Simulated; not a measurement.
# Re2Pb2Cl2O8, PBE: a self-consistent calculation at fixed positions

Program: an electronic-structure code (development build), plane waves with its own PAW datasets. The cell is strained, with displaced atoms. It was generated, and needn't be a real material.

## Input

Lengths are in Å, energies in eV and positions fractional. Keys for the starting density, mixing and convergence are left out.

```yaml
crystal:
  lattice:
    - [5.686059, -0.001884, 0.000486]
    - [-0.003131, 9.453196, 0.000715]
    - [0.000382, 0.000338, 4.472187]
  atoms:
    - { symbol: Re, position: [0.001807, 0.127534, 0.219662] }
    - { symbol: Re, position: [0.51255, 0.863718, 0.749616] }
    - { symbol: Pb, position: [0.507601, 0.319274, 0.7258] }
    - { symbol: Pb, position: [0.001567, 0.663732, 0.211347] }
    - { symbol: Cl, position: [0.465684, 0.542227, 0.18004] }
    - { symbol: Cl, position: [0.998104, 0.458375, 0.651409] }
    - { symbol: O, position: [0.98995, 0.941438, 0.126228] }
    - { symbol: O, position: [0.518238, 0.04961, 0.661725] }
    - { symbol: O, position: [0.260755, 0.215393, 0.143292] }
    - { symbol: O, position: [0.248967, 0.774401, 0.642749] }
    - { symbol: O, position: [0.747274, 0.223019, 0.146177] }
    - { symbol: O, position: [0.778358, 0.782431, 0.623686] }
    - { symbol: O, position: [0.022413, 0.132837, 0.617739] }
    - { symbol: O, position: [0.471785, 0.857803, 0.138438] }
kpoints:
  mp_grid: { grid: [3, 2, 4], shift: [0.0, 0.0, 0.0] }
magnetization:
  spin_polarized: false
scf:
  occupations: { method: fermi_dirac }
  lower_state_search: "off"
hamiltonian:
  pseudopotentials: { kind: paw }
  xc: pbe
basis:
  ecutwfc: 420
```

## Result

- Free energy: -52248.3662 eV per cell, -3732.0262 eV per atom (its zero depends on the PAW datasets)
- Energy extrapolated to zero smearing: -52248.3662 eV per cell
- Valence electrons: 120
- k-points at the start of the run: 14
- Spin: not polarised

Electrons near each atom are the smooth valence density's integral over a sphere (radii in Å: Re 1.40, Pb 1.40, Cl 1.28, O 0.95). The spheres may overlap, only waves up to 11 Å⁻¹ are summed, and the values aren't ionic charges.

| Atom | Electrons |
|---|---|
| Re 1 | 15.27 |
| Re 2 | 15.05 |
| Pb 3 | 11.70 |
| Pb 4 | 11.73 |
| Cl 5 | 6.19 |
| Cl 6 | 6.20 |
| O 7 | 5.65 |
| O 8 | 5.66 |
| O 9 | 5.77 |
| O 10 | 5.68 |
| O 11 | 5.76 |
| O 12 | 5.69 |
| O 13 | 5.67 |
| O 14 | 5.69 |

Long-wave Fourier components of the smooth valence density, as its integral over the cell times exp(-iG·r), in electrons:

| h k l | d, Å | Re | Im |
|---|---|---|---|
| 0 1 0 | 9.453 | 16.9 | 0.50 |
| 1 0 0 | 5.686 | 0.81 | -0.81 |
| 1 -1 0 | 4.874 | -0.89 | 5.20 |
| 1 1 0 | 4.871 | 0.19 | -2.80 |
| 0 2 0 | 4.727 | -17.3 | -1.29 |
| 0 0 1 | 4.472 | 1.92 | -0.35 |
| 0 1 1 | 4.043 | -1.80 | -0.91 |
| 0 1 -1 | 4.042 | 5.33 | -3.58 |
| 1 -2 0 | 3.636 | 4.74 | 31.4 |
| 1 2 0 | 3.634 | 0.11 | -31.6 |
| 1 0 1 | 3.515 | -2.87 | -28.4 |
| 1 0 -1 | 3.515 | 1.35 | 26.1 |
| 1 -1 1 | 3.295 | 4.31 | -12.4 |
| 1 -1 -1 | 3.295 | 2.66 | 12.6 |

This state isn't known to be the ground state.
